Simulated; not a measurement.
# Ga4Cl6, a composed functional: a self-consistent calculation at fixed positions

Program: an electronic-structure code (development build), plane waves with its own PAW datasets. The cell is a known structure type with other elements put in, then strained and with its atoms displaced. It was generated, and needn't be a real material.

## Input

Lengths are in Å, energies in eV and positions fractional. Keys for the starting density, mixing and convergence are left out.

```yaml
crystal:
  lattice:
    - [3.199379, 5.596238, -0.124798]
    - [-2.976971, 5.46783, -0.023727]
    - [-0.165116, -3.765208, 5.719601]
  atoms:
    - { symbol: Ga, position: [0.38151, 0.304427, 0.04673] }
    - { symbol: Ga, position: [0.102508, 0.151703, 0.397112] }
    - { symbol: Ga, position: [0.666006, 0.628556, 0.915896] }
    - { symbol: Ga, position: [0.884459, 0.831115, 0.50123] }
    - { symbol: Cl, position: [0.504276, 0.036144, 0.733367] }
    - { symbol: Cl, position: [0.253074, 0.5512, 0.720006] }
    - { symbol: Cl, position: [0.943406, 0.247652, 0.711832] }
    - { symbol: Cl, position: [0.47056, 0.024309, 0.246596] }
    - { symbol: Cl, position: [0.686909, 0.490612, 0.246089] }
    - { symbol: Cl, position: [0.120796, 0.720087, 0.254961] }
kpoints:
  mp_grid: { grid: [4, 4, 3], shift: [0.0, 0.0, 0.0] }
magnetization:
  spin_polarized: false
scf:
  occupations: { method: fermi_dirac }
  lower_state_search: "off"
hamiltonian:
  pseudopotentials: { kind: paw }
  xc:
    exchange: { pbe: { weight: 1.0, kappa: 0.724, mu: 0.1424 } }
    correlation: { pbe: { weight: 1.0, beta: 0.037 } }
basis:
  ecutwfc: 420
```

## Result

- Free energy: -21422.7936 eV per cell, -2142.2794 eV per atom (its zero depends on the PAW datasets)
- Energy extrapolated to zero smearing: -21422.7451 eV per cell
- Valence electrons: 94
- k-points at the start of the run: 26
- Spin: not polarised

Electrons near each atom are the smooth valence density's integral over a sphere (radii in Å: Ga 1.40, Cl 1.28). The spheres may overlap, only waves up to 11 Å⁻¹ are summed, and the values aren't ionic charges.

| Atom | Electrons |
|---|---|
| Ga 1 | 12.22 |
| Ga 2 | 12.08 |
| Ga 3 | 11.91 |
| Ga 4 | 12.14 |
| Cl 5 | 6.33 |
| Cl 6 | 6.30 |
| Cl 7 | 6.32 |
| Cl 8 | 6.32 |
| Cl 9 | 6.35 |
| Cl 10 | 6.33 |

Long-wave Fourier components of the smooth valence density, as its integral over the cell times exp(-iG·r), in electrons:

| h k l | d, Å | Re | Im |
|---|---|---|---|
| 0 0 1 | 5.666 | -2.71 | -4.56 |
| 1 1 -1 | 5.297 | -4.19 | -0.03 |
| 1 0 0 | 5.156 | -0.57 | -0.39 |
| 0 1 0 | 5.079 | -0.42 | -2.49 |
| 1 0 -1 | 4.696 | -20.9 | 2.66 |
| 1 1 0 | 4.579 | -11.3 | 0.15 |
| 0 1 -1 | 4.467 | -15.8 | 0.72 |
| 1 1 -2 | 3.412 | -27.1 | 9.32 |
| 0 1 1 | 3.339 | -21.8 | -8.67 |
| 1 0 1 | 3.294 | -31.4 | -3.00 |
| 2 1 -1 | 3.221 | 23.7 | -5.51 |
| 1 2 -1 | 3.109 | 30.0 | 0.25 |
| 1 -1 0 | 3.085 | 23.5 | -7.17 |
| 1 0 -2 | 2.944 | 8.95 | -0.99 |

This state isn't known to be the ground state.
